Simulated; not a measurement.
# CoSn, r2SCAN: a self-consistent calculation at fixed positions

Program: an electronic-structure code (development build), plane waves with its own PAW datasets. The cell is a known structure type with other elements put in, at an estimated volume. It was generated, and needn't be a real material.

## Input

Lengths are in Å, energies in eV and positions fractional. Keys for the starting density, mixing and convergence are left out.

```yaml
crystal:
  lattice:
    - [3.095369, 0.0, 0.0]
    - [0.0, 3.095369, 0.0]
    - [0.0, 0.0, 3.095369]
  atoms:
    - { symbol: Co, position: [0.0, 0.0, 0.0] }
    - { symbol: Sn, position: [0.5, 0.5, 0.5] }
kpoints:
  mp_grid: { grid: [6, 6, 6], shift: [0.0, 0.0, 0.0] }
magnetization:
  spin_polarized: false
scf:
  occupations: { method: fermi_dirac }
  lower_state_search: "off"
hamiltonian:
  pseudopotentials: { kind: paw }
  xc: r2scan
basis:
  ecutwfc: 500
```

## Result

- Free energy: -11169.4511 eV per cell, -5584.7255 eV per atom (its zero depends on the PAW datasets)
- Energy extrapolated to zero smearing: -11169.4167 eV per cell
- Valence electrons: 31
- k-points at the start of the run: 20
- Spin: not polarised

Electrons near each atom are the smooth valence density's integral over a sphere (radii in Å: Co 1.39, Sn 1.40). The spheres may overlap, only waves up to 11 Å⁻¹ are summed, and the values aren't ionic charges.

| Atom | Electrons |
|---|---|
| Co 1 | 16.89 |
| Sn 2 | 12.39 |

Long-wave Fourier components of the smooth valence density, as its integral over the cell times exp(-iG·r), in electrons:

| h k l | d, Å | Re | Im |
|---|---|---|---|
| 0 0 1 | 3.095 | 4.53 | 0.00 |
| 0 1 0 | 3.095 | 4.53 | 0.00 |
| 1 0 0 | 3.095 | 4.53 | 0.00 |
| 0 1 1 | 2.189 | 16.2 | 0.00 |
| 0 1 -1 | 2.189 | 16.2 | 0.00 |
| 1 0 1 | 2.189 | 16.2 | 0.00 |
| 1 0 -1 | 2.189 | 16.2 | 0.00 |
| 1 1 0 | 2.189 | 16.2 | 0.00 |
| 1 -1 0 | 2.189 | 16.2 | 0.00 |
| 1 1 1 | 1.787 | 4.20 | 0.00 |
| 1 1 -1 | 1.787 | 4.20 | 0.00 |
| 1 -1 1 | 1.787 | 4.20 | 0.00 |
| 1 -1 -1 | 1.787 | 4.20 | 0.00 |
| 0 0 2 | 1.548 | 10.9 | 0.00 |

This state isn't known to be the ground state.
